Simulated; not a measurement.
# Pd3In3Yb3, PBE +U: a self-consistent calculation at fixed positions

Program: an electronic-structure code (development build), plane waves with its own PAW datasets. The cell is a known structure type with other elements put in, then strained and with its atoms displaced. It was generated, and needn't be a real material.

## Input

Lengths are in Å, energies in eV and positions fractional. Keys for the starting density, mixing and convergence are left out.

```yaml
crystal:
  lattice:
    - [3.686428, 6.543822, -0.044075]
    - [-3.804842, 6.612189, 0.024492]
    - [-0.035823, -0.005907, 3.979402]
  atoms:
    - { symbol: Pd, position: [0.318317, 0.321639, 0.009265] }
    - { symbol: Pd, position: [0.695572, 0.722522, 0.938177] }
    - { symbol: Pd, position: [0.9702, 0.013798, 0.644391] }
    - { symbol: In, position: [0.219052, 0.813348, 0.975024] }
    - { symbol: In, position: [0.741213, 0.000557, 0.998894] }
    - { symbol: In, position: [0.007264, 0.269712, 0.05254] }
    - { symbol: Yb, position: [0.532695, 0.467767, 0.511581] }
    - { symbol: Yb, position: [0.42271, 0.994343, 0.520837] }
    - { symbol: Yb, position: [0.025369, 0.5806, 0.566837] }
kpoints:
  mp_grid: { grid: [3, 3, 5], shift: [0.0, 0.0, 0.0] }
magnetization:
  spin_polarized: true
scf:
  occupations: { method: fermi_dirac }
hamiltonian:
  pseudopotentials: { kind: paw }
  xc: pbe
  hubbard:
    projectors: all-electron-ortho-atomic
    sites:
      - { species: Pd, l: d, u: 1.42, j: 0.61 }
      - { species: Yb, l: f, u: 6.74, j: 0.53 }
basis:
  ecutwfc: 420
```

## Result

- Free energy: -79096.3589 eV per cell, -8788.4843 eV per atom (its zero depends on the PAW datasets)
- Energy extrapolated to zero smearing: -79096.2858 eV per cell
- Valence electrons: 165
- k-points at the start of the run: 23
- Spin: collinear, with every site's spin moment under 0.01 μB

Electrons near each atom are the smooth valence density's integral over a sphere (radii in Å: Pd 1.40, In 1.40, Yb 1.40). The spheres may overlap, only waves up to 11 Å⁻¹ are summed, and the values aren't ionic charges.

| Atom | Electrons |
|---|---|
| Pd 1 | 17.44 |
| Pd 2 | 17.58 |
| Pd 3 | 17.90 |
| In 4 | 11.98 |
| In 5 | 11.96 |
| In 6 | 11.60 |
| Yb 7 | 22.09 |
| Yb 8 | 22.26 |
| Yb 9 | 22.28 |

Long-wave Fourier components of the smooth valence density, as its integral over the cell times exp(-iG·r), in electrons:

| h k l | d, Å | Re | Im |
|---|---|---|---|
| 1 1 0 | 6.577 | -14.1 | 6.59 |
| 0 1 0 | 6.560 | 2.14 | 6.11 |
| 1 0 0 | 6.458 | -2.38 | -5.94 |
| 0 0 1 | 3.979 | -9.38 | 25.7 |
| 1 2 0 | 3.814 | 4.78 | -18.7 |
| 2 1 0 | 3.754 | 4.66 | 12.9 |
| 1 -1 0 | 3.745 | 14.1 | -2.54 |
| 0 1 1 | 3.424 | -2.82 | 0.90 |
| 1 0 -1 | 3.414 | 12.9 | -4.91 |
| 1 1 -1 | 3.409 | -5.84 | -0.74 |
| 1 1 1 | 3.400 | -13.5 | 2.57 |
| 0 1 -1 | 3.381 | 20.8 | -9.54 |
| 1 0 1 | 3.362 | 4.69 | 15.0 |
| 2 2 0 | 3.289 | 38.4 | -2.41 |

This state isn't known to be the ground state.
